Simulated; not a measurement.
# Sn2Ir6, a composed functional: a self-consistent calculation at fixed positions

Program: an electronic-structure code (development build), plane waves with its own PAW datasets. The cell is a known structure type with other elements put in, at an estimated volume. It was generated, and needn't be a real material.

## Input

Lengths are in Å, energies in eV and positions fractional. Keys for the starting density, mixing and convergence are left out.

```yaml
crystal:
  lattice:
    - [5.44176957, 0.0, 0.0]
    - [0.0, 5.44176957, 0.0]
    - [0.0, 0.0, 5.44176957]
  atoms:
    - { symbol: Sn, position: [0.0, 0.0, 0.0] }
    - { symbol: Sn, position: [0.5, 0.5, 0.5] }
    - { symbol: Ir, position: [0.25, 0.0, 0.5] }
    - { symbol: Ir, position: [0.5, 0.75, 0.0] }
    - { symbol: Ir, position: [0.75, 0.0, 0.5] }
    - { symbol: Ir, position: [0.5, 0.25, 0.0] }
    - { symbol: Ir, position: [0.0, 0.5, 0.75] }
    - { symbol: Ir, position: [0.0, 0.5, 0.25] }
kpoints:
  mp_grid: { grid: [4, 4, 4], shift: [0.5, 0.5, 0.5] }
magnetization:
  spin_polarized: false
scf:
  occupations: { method: fermi_dirac }
  lower_state_search: "off"
hamiltonian:
  pseudopotentials: { kind: paw }
  xc: { exchange: { slater: 0.21, rpw86: 0.79 }, correlation: lyp }
basis:
  ecutwfc: 420
```

## Result

- Free energy: -83464.2224 eV per cell, -10433.0278 eV per atom (its zero depends on the PAW datasets)
- Energy extrapolated to zero smearing: -83463.9191 eV per cell
- Valence electrons: 130
- k-points at the start of the run: 4
- Spin: not polarised

Electrons near each atom are the smooth valence density's integral over a sphere (radii in Å: Sn 1.40, Ir 1.40). The spheres may overlap, only waves up to 11 Å⁻¹ are summed, and the values aren't ionic charges.

| Atom | Electrons |
|---|---|
| Sn 1 | 12.16 |
| Sn 2 | 12.16 |
| Ir 3 | 15.64 |
| Ir 4 | 15.64 |
| Ir 5 | 15.64 |
| Ir 6 | 15.64 |
| Ir 7 | 15.64 |
| Ir 8 | 15.64 |

Long-wave Fourier components of the smooth valence density, as its integral over the cell times exp(-iG·r), in electrons:

| h k l | d, Å | Re | Im |
|---|---|---|---|
| 0 1 1 | 3.848 | -4.79 | 0.00 |
| 0 1 -1 | 3.848 | -4.79 | 0.00 |
| 1 0 1 | 3.848 | -4.79 | 0.00 |
| 1 0 -1 | 3.848 | -4.79 | 0.00 |
| 1 1 0 | 3.848 | -4.79 | 0.00 |
| 1 -1 0 | 3.848 | -4.79 | 0.00 |
| 0 0 2 | 2.721 | 32.7 | 0.00 |
| 0 2 0 | 2.721 | 32.7 | 0.00 |
| 2 0 0 | 2.721 | 32.7 | 0.00 |
| 0 1 2 | 2.434 | 31.0 | 0.00 |
| 0 1 -2 | 2.434 | 31.0 | 0.00 |
| 0 2 1 | 2.434 | -31.0 | 0.00 |
| 0 2 -1 | 2.434 | -31.0 | 0.00 |
| 1 0 2 | 2.434 | -31.0 | 0.00 |

This state isn't known to be the ground state.
